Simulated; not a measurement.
# O2Bi2F2Sr2, a composed functional: a self-consistent calculation at fixed positions

Program: an electronic-structure code (development build), plane waves with its own PAW datasets. The cell is a known structure type with other elements put in, at an estimated volume. It was generated, and needn't be a real material.

## Input

Lengths are in Å, energies in eV and positions fractional. Keys for the starting density, mixing and convergence are left out.

```yaml
crystal:
  lattice:
    - [2.725268, 2.725268, 0.0]
    - [2.725268, -2.725268, 0.0]
    - [0.0, 0.0, -13.81955]
  atoms:
    - { symbol: O, position: [0.25, 0.25, 0.0] }
    - { symbol: O, position: [0.75, 0.75, 0.0] }
    - { symbol: Bi, position: [0.25, 0.75, 0.9051] }
    - { symbol: Bi, position: [0.75, 0.25, 0.0949] }
    - { symbol: F, position: [0.25, 0.25, 0.5] }
    - { symbol: F, position: [0.75, 0.75, 0.5] }
    - { symbol: Sr, position: [0.25, 0.75, 0.5994] }
    - { symbol: Sr, position: [0.75, 0.25, 0.4006] }
kpoints:
  mp_grid: { grid: [5, 5, 2], shift: [0.0, 0.0, 0.0] }
magnetization:
  spin_polarized: false
scf:
  occupations: { method: cold, width: 0.0179 }
  lower_state_search: "off"
hamiltonian:
  pseudopotentials: { kind: paw }
  xc: { exchange: slater, correlation: pbe }
basis:
  ecutwfc: 420
```

## Result

- Free energy: -33444.5252 eV per cell, -4180.5656 eV per atom (its zero depends on the PAW datasets)
- Energy extrapolated to zero smearing: -33444.5250 eV per cell
- Valence electrons: 76
- k-points at the start of the run: 12
- Spin: not polarised

Electrons near each atom are the smooth valence density's integral over a sphere (radii in Å: O 0.95, Bi 1.40, F 0.96, Sr 1.40). The spheres may overlap, only waves up to 11 Å⁻¹ are summed, and the values aren't ionic charges.

| Atom | Electrons |
|---|---|
| O 1 | 5.55 |
| O 2 | 5.55 |
| Bi 3 | 12.67 |
| Bi 4 | 12.67 |
| F 5 | 6.71 |
| F 6 | 6.71 |
| Sr 7 | 8.10 |
| Sr 8 | 8.10 |

Long-wave Fourier components of the smooth valence density, as its integral over the cell times exp(-iG·r), in electrons:

| h k l | d, Å | Re | Im |
|---|---|---|---|
| 0 0 1 | 13.820 | 6.54 | 0.00 |
| 0 0 2 | 6.910 | 39.4 | 0.00 |
| 0 0 3 | 4.606 | -2.93 | 0.00 |
| 0 1 1 | 3.712 | -17.1 | 0.00 |
| 0 1 -1 | 3.712 | 17.1 | 0.00 |
| 1 0 1 | 3.712 | 17.1 | 0.00 |
| 1 0 -1 | 3.712 | -17.1 | 0.00 |
| 0 0 4 | 3.455 | -0.17 | 0.00 |
| 0 1 2 | 3.366 | -6.35 | 0.00 |
| 0 1 -2 | 3.366 | 6.35 | 0.00 |
| 1 0 2 | 3.366 | 6.35 | 0.00 |
| 1 0 -2 | 3.366 | -6.35 | 0.00 |
| 0 1 3 | 2.956 | -23.9 | 0.00 |
| 0 1 -3 | 2.956 | 23.9 | 0.00 |

This state isn't known to be the ground state.
